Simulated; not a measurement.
# Fe4Si2O8, PBE +U: a self-consistent calculation at fixed positions

Program: an electronic-structure code (development build), plane waves with its own PAW datasets. The cell matches entry 9005826 of the Crystallography Open Database, at 1.005 times its volume per atom.

## Input

Lengths are in Å, energies in eV and positions fractional. Keys for the starting density, mixing and convergence are left out.

```yaml
crystal:
  lattice:
    - [0.0, 4.17677775, 4.17677775]
    - [4.17677775, 0.0, 4.17677775]
    - [4.17677775, 4.17677775, 0.0]
  atoms:
    - { symbol: Fe, position: [0.625, 0.625, 0.625] }
    - { symbol: Fe, position: [0.125, 0.625, 0.625] }
    - { symbol: Fe, position: [0.625, 0.625, 0.125] }
    - { symbol: Fe, position: [0.625, 0.125, 0.625] }
    - { symbol: Si, position: [0.0, 0.0, 0.0] }
    - { symbol: Si, position: [0.25, 0.25, 0.25] }
    - { symbol: O, position: [0.3654, 0.3654, 0.3654] }
    - { symbol: O, position: [0.3462, 0.8846, 0.8846] }
    - { symbol: O, position: [0.3654, 0.3654, 0.9038] }
    - { symbol: O, position: [0.8846, 0.3462, 0.8846] }
    - { symbol: O, position: [0.9038, 0.3654, 0.3654] }
    - { symbol: O, position: [0.8846, 0.8846, 0.8846] }
    - { symbol: O, position: [0.3654, 0.9038, 0.3654] }
    - { symbol: O, position: [0.8846, 0.8846, 0.3462] }
kpoints:
  mp_grid: { grid: [4, 4, 4], shift: [0.0, 0.0, 0.0] }
magnetization:
  spin_polarized: true
scf:
  occupations: { method: fermi_dirac }
hamiltonian:
  pseudopotentials: { kind: paw }
  xc: pbe
  hubbard:
    projectors: all-electron-ortho-atomic
    sites: [{ species: Fe, l: d, u_eff: 5.04 }]
basis:
  ecutwfc: 420
```

## Result

- Free energy: -23732.1658 eV per cell, -1695.1547 eV per atom (its zero depends on the PAW datasets)
- Energy extrapolated to zero smearing: -23732.1658 eV per cell
- Valence electrons: 120
- k-points at the start of the run: 36 (the crystal's symmetry wasn't imposed)
- Spin: collinear
- Total spin moment of the cell: about 0.0 μB

Electrons near each atom are the smooth valence density's integral over a sphere (radii in Å: Fe 1.40, Si 1.40, O 0.95). The spheres may overlap, only waves up to 11 Å⁻¹ are summed, and the values aren't ionic charges. The spin moments are the program's own, from other spheres that don't overlap.

| Atom | Electrons | Spin moment, μB |
|---|---|---|
| Fe 1 | 15.28 | -3.50 |
| Fe 2 | 15.28 | -3.50 |
| Fe 3 | 15.28 | 3.50 |
| Fe 4 | 15.28 | 3.50 |
| Si 5 | 6.50 | 0.00 |
| Si 6 | 6.50 | 0.00 |
| O 7 | 5.82 | 0.03 |
| O 8 | 5.82 | 0.03 |
| O 9 | 5.82 | -0.03 |
| O 10 | 5.82 | -0.03 |
| O 11 | 5.82 | 0.03 |
| O 12 | 5.82 | 0.03 |
| O 13 | 5.82 | -0.03 |
| O 14 | 5.82 | -0.03 |

Long-wave Fourier components of the smooth valence density, as its integral over the cell times exp(-iG·r), in electrons:

| h k l | d, Å | Re | Im |
|---|---|---|---|
| 0 0 1 | 4.823 | -14.3 | 14.3 |
| 0 1 0 | 4.823 | -14.3 | 14.3 |
| 1 0 0 | 4.823 | -14.3 | 14.3 |
| 1 1 1 | 4.823 | -14.3 | -14.3 |
| 0 1 -1 | 2.953 | 2.36 | 0.00 |
| 1 0 -1 | 2.953 | 2.37 | 0.00 |
| 1 1 2 | 2.953 | 2.37 | 0.00 |
| 1 2 1 | 2.953 | 2.37 | 0.00 |
| 1 -1 0 | 2.953 | 2.37 | 0.00 |
| 2 1 1 | 2.953 | 2.36 | 0.00 |
| 0 1 2 | 2.519 | 15.5 | 15.5 |
| 0 2 1 | 2.519 | 15.5 | 15.5 |
| 1 0 2 | 2.519 | 15.5 | 15.5 |
| 1 1 -1 | 2.519 | 15.5 | -15.5 |

This state isn't known to be the ground state.
